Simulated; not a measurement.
# Ga2S6Ho2, PBE +U: a self-consistent calculation at fixed positions

Program: an electronic-structure code (development build), plane waves with its own PAW datasets. The cell is a known structure type with other elements put in, then strained and with its atoms displaced. It was generated, and needn't be a real material.

## Input

Lengths are in Å, energies in eV and positions fractional. Keys for the starting density, mixing and convergence are left out.

```yaml
crystal:
  lattice:
    - [2.980767, 1.867868, 5.073977]
    - [-3.120887, 1.891879, 5.152125]
    - [-0.049266, -3.4881, 5.01598]
  atoms:
    - { symbol: Ga, position: [0.040606, 0.007862, 0.961542] }
    - { symbol: Ga, position: [0.515943, 0.474158, 0.501528] }
    - { symbol: S, position: [0.78938, 0.698361, 0.264433] }
    - { symbol: S, position: [0.269005, 0.811493, 0.706227] }
    - { symbol: S, position: [0.689483, 0.238426, 0.822373] }
    - { symbol: S, position: [0.186712, 0.302761, 0.768147] }
    - { symbol: S, position: [0.749333, 0.17659, 0.308761] }
    - { symbol: S, position: [0.285554, 0.769094, 0.197829] }
    - { symbol: Ho, position: [0.241349, 0.276946, 0.23672] }
    - { symbol: Ho, position: [0.781941, 0.724949, 0.779112] }
kpoints:
  mp_grid: { grid: [4, 4, 4], shift: [0.0, 0.0, 0.5] }
magnetization:
  spin_polarized: true
  magnetic_field: -31.07
scf:
  occupations: { method: fermi_dirac, width: 0.0404 }
hamiltonian:
  pseudopotentials: { kind: paw }
  xc: pbe
  hubbard:
    projectors: all-electron-ortho-atomic
    sites: [{ species: Ho, l: f, u_eff: 5.87 }]
basis:
  ecutwfc: 420
```

## Result

- Free energy: -35620.9194 eV per cell, -3562.0919 eV per atom (its zero depends on the PAW datasets)
- Energy extrapolated to zero smearing: -35620.9194 eV per cell
- Valence electrons: 104
- k-points at the start of the run: 32
- Spin: collinear
- Total spin moment of the cell: about -8.0 μB

Electrons near each atom are the smooth valence density's integral over a sphere (radii in Å: Ga 1.40, S 1.32, Ho 1.40). The spheres may overlap, only waves up to 11 Å⁻¹ are summed, and the values aren't ionic charges. The spin moments are the program's own, from other spheres that don't overlap.

| Atom | Electrons | Spin moment, μB |
|---|---|---|
| Ga 1 | 13.66 | 0.00 |
| Ga 2 | 12.97 | 0.00 |
| S 3 | 5.59 | 0.01 |
| S 4 | 5.77 | 0.01 |
| S 5 | 5.70 | 0.01 |
| S 6 | 5.83 | 0.01 |
| S 7 | 5.62 | 0.01 |
| S 8 | 5.72 | 0.01 |
| Ho 9 | 18.69 | -3.98 |
| Ho 10 | 18.70 | -3.97 |

Long-wave Fourier components of the smooth valence density, as its integral over the cell times exp(-iG·r), in electrons:

| h k l | d, Å | Re | Im |
|---|---|---|---|
| 0 1 0 | 5.085 | -3.82 | -2.15 |
| 1 1 1 | 5.077 | -2.11 | -0.92 |
| 0 0 1 | 5.005 | 4.96 | 2.40 |
| 1 0 0 | 4.988 | 3.68 | -1.93 |
| 1 1 0 | 4.462 | -5.20 | -0.27 |
| 0 1 1 | 4.351 | -4.31 | 4.08 |
| 1 0 1 | 4.282 | -2.58 | 1.37 |
| 1 2 1 | 3.156 | 41.0 | -2.60 |
| 0 1 -1 | 3.095 | 37.6 | -0.34 |
| 2 1 1 | 3.084 | 38.5 | -10.0 |
| 1 0 -1 | 3.076 | 38.1 | -6.21 |
| 1 1 2 | 3.054 | 38.9 | -2.34 |
| 1 -1 0 | 3.050 | 37.2 | -5.78 |
| 1 2 0 | 2.696 | 11.8 | -5.05 |

This state isn't known to be the ground state. An open f shell has many self-consistent states, and a run often ends in a higher one.
